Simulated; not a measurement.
# Cl8Ti4Ca2, r2SCAN +U: a self-consistent calculation at fixed positions

Program: an electronic-structure code (development build), plane waves with its own PAW datasets. The cell is a known structure type with other elements put in, at an estimated volume. It was generated, and needn't be a real material.

## Input

Lengths are in Å, energies in eV and positions fractional. Keys for the starting density, mixing and convergence are left out.

```yaml
crystal:
  lattice:
    - [6.93596, 0.0, 0.0]
    - [0.0, 4.697253, 0.0]
    - [-1.735039, 0.0, 8.635957]
  atoms:
    - { symbol: Cl, position: [0.6377, 0.25, 0.0746] }
    - { symbol: Cl, position: [0.3623, 0.75, 0.9254] }
    - { symbol: Cl, position: [0.1361, 0.25, 0.0713] }
    - { symbol: Cl, position: [0.8639, 0.75, 0.9287] }
    - { symbol: Ti, position: [0.3434, 0.25, 0.8882], spin: 1.0 }
    - { symbol: Ti, position: [0.6566, 0.75, 0.1118], spin: -1.0 }
    - { symbol: Ca, position: [0.7309, 0.25, 0.4273] }
    - { symbol: Ca, position: [0.2691, 0.75, 0.5727] }
    - { symbol: Cl, position: [0.5472, 0.25, 0.6968] }
    - { symbol: Cl, position: [0.4528, 0.75, 0.3032] }
    - { symbol: Cl, position: [0.0612, 0.25, 0.6934] }
    - { symbol: Cl, position: [0.9388, 0.75, 0.3066] }
    - { symbol: Ti, position: [0.8454, 0.25, 0.871], spin: -1.0 }
    - { symbol: Ti, position: [0.1546, 0.75, 0.129], spin: 1.0 }
kpoints:
  mp_grid: { grid: [3, 4, 2], shift: [0.5, 0.0, 0.0] }
magnetization:
  spin_polarized: true
scf:
  occupations: { method: fermi_dirac, width: 0.1096 }
hamiltonian:
  pseudopotentials: { kind: paw }
  xc: r2scan
  hubbard:
    sites: [{ species: Ti, l: d, u_eff: 6.84 }]
    projectors: all-electron-ortho-atomic
basis:
  ecutwfc: 500
```

## Result

- Free energy: -22334.8584 eV per cell, -1595.3470 eV per atom (its zero depends on the PAW datasets)
- Energy extrapolated to zero smearing: -22334.8015 eV per cell
- Valence electrons: 124
- k-points at the start of the run: 12
- Spin: collinear
- Total spin moment of the cell: about 0.0 μB

Electrons near each atom are the smooth valence density's integral over a sphere (radii in Å: Cl 1.28, Ti 1.40, Ca 1.40). The spheres may overlap, only waves up to 11 Å⁻¹ are summed, and the values aren't ionic charges. The spin moments are the program's own, from other spheres that don't overlap.

| Atom | Electrons | Spin moment, μB |
|---|---|---|
| Cl 1 | 6.56 | -0.02 |
| Cl 2 | 6.56 | 0.02 |
| Cl 3 | 6.56 | 0.03 |
| Cl 4 | 6.56 | -0.01 |
| Ti 5 | 11.56 | 1.90 |
| Ti 6 | 11.56 | -1.91 |
| Ca 7 | 8.31 | -0.12 |
| Ca 8 | 8.32 | -0.12 |
| Cl 9 | 6.42 | -0.01 |
| Cl 10 | 6.41 | -0.01 |
| Cl 11 | 6.42 | -0.01 |
| Cl 12 | 6.42 | -0.02 |
| Ti 13 | 11.10 | -1.48 |
| Ti 14 | 11.45 | 1.91 |

Long-wave Fourier components of the smooth valence density, as its integral over the cell times exp(-iG·r), in electrons:

| h k l | d, Å | Re | Im |
|---|---|---|---|
| 0 0 1 | 8.636 | 30.8 | -0.16 |
| 1 0 0 | 6.800 | -2.16 | -0.18 |
| 1 0 -1 | 5.942 | -6.04 | -0.07 |
| 1 0 1 | 4.894 | 7.42 | -0.35 |
| 0 1 0 | 4.697 | 0.00 | 0.34 |
| 0 0 2 | 4.318 | 7.51 | -0.20 |
| 0 1 1 | 4.126 | 28.5 | 0.07 |
| 0 1 -1 | 4.126 | -28.5 | 0.07 |
| 1 0 -2 | 4.021 | 8.39 | 0.25 |
| 1 1 0 | 3.865 | 12.0 | 0.09 |
| 1 -1 0 | 3.865 | -12.0 | -0.09 |
| 1 1 -1 | 3.685 | -13.6 | 0.20 |
| 1 -1 -1 | 3.685 | 13.6 | -0.20 |
| 2 0 -1 | 3.400 | 14.8 | -0.30 |

This state isn't known to be the ground state.
